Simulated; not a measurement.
# F6AgSn, PBE: a self-consistent calculation at fixed positions

Program: an electronic-structure code (development build), plane waves with its own PAW datasets. The cell matches entry 1509332 of the Crystallography Open Database, at 0.975 times its volume per atom.

## Input

Lengths are in Å, energies in eV and positions fractional. Keys for the starting density, mixing and convergence are left out.

```yaml
crystal:
  lattice:
    - [5.159909, 0.0, 0.0]
    - [-2.507623, 4.565112, 0.0]
    - [0.068227, -2.722487, 4.875202]
  atoms:
    - { symbol: F, position: [0.2508, 0.8537, 0.7367] }
    - { symbol: F, position: [0.7492, 0.1463, 0.2633] }
    - { symbol: F, position: [0.5758, 0.4399, 0.7232] }
    - { symbol: F, position: [0.4242, 0.5601, 0.2768] }
    - { symbol: F, position: [0.8644, 0.1243, 0.7376] }
    - { symbol: F, position: [0.1356, 0.8757, 0.2624] }
    - { symbol: Ag, position: [0.0, 0.0, 0.0] }
    - { symbol: Sn, position: [0.5, 0.0, 0.5] }
kpoints:
  mp_grid: { grid: [4, 5, 4], shift: [0.0, 0.5, 0.0] }
magnetization:
  spin_polarized: false
scf:
  occupations: { method: fermi_dirac }
  lower_state_search: "off"
hamiltonian:
  pseudopotentials: { kind: paw }
  xc: pbe
basis:
  ecutwfc: 420
```

## Result

- Free energy: -18463.3588 eV per cell, -2307.9198 eV per atom (its zero depends on the PAW datasets)
- Energy extrapolated to zero smearing: -18463.2924 eV per cell
- Valence electrons: 75
- k-points at the start of the run: 42
- Spin: not polarised

Electrons near each atom are the smooth valence density's integral over a sphere (radii in Å: F 0.96, Ag 1.40, Sn 1.40). The spheres may overlap, only waves up to 11 Å⁻¹ are summed, and the values aren't ionic charges.

| Atom | Electrons |
|---|---|
| F 1 | 6.74 |
| F 2 | 6.74 |
| F 3 | 6.74 |
| F 4 | 6.74 |
| F 5 | 6.74 |
| F 6 | 6.74 |
| Ag 7 | 17.99 |
| Sn 8 | 13.16 |

Long-wave Fourier components of the smooth valence density, as its integral over the cell times exp(-iG·r), in electrons:

| h k l | d, Å | Re | Im |
|---|---|---|---|
| 0 0 1 | 4.875 | 0.89 | 0.00 |
| 1 0 0 | 4.381 | 2.04 | 0.00 |
| 1 -1 0 | 4.282 | 2.58 | 0.00 |
| 0 1 -1 | 4.270 | 2.24 | 0.00 |
| 0 1 0 | 3.986 | 28.9 | 0.00 |
| 1 -1 1 | 3.788 | 27.4 | 0.00 |
| 1 0 -1 | 3.755 | 27.2 | 0.00 |
| 1 0 1 | 2.918 | 18.9 | 0.00 |
| 1 -1 -1 | 2.845 | 15.6 | 0.00 |
| 0 1 -2 | 2.764 | 16.0 | 0.00 |
| 1 1 -1 | 2.634 | 9.00 | 0.00 |
| 1 -2 1 | 2.601 | 1.64 | 0.00 |
| 2 -1 0 | 2.579 | 2.05 | 0.00 |
| 0 1 1 | 2.538 | 7.23 | 0.00 |

This state isn't known to be the ground state.
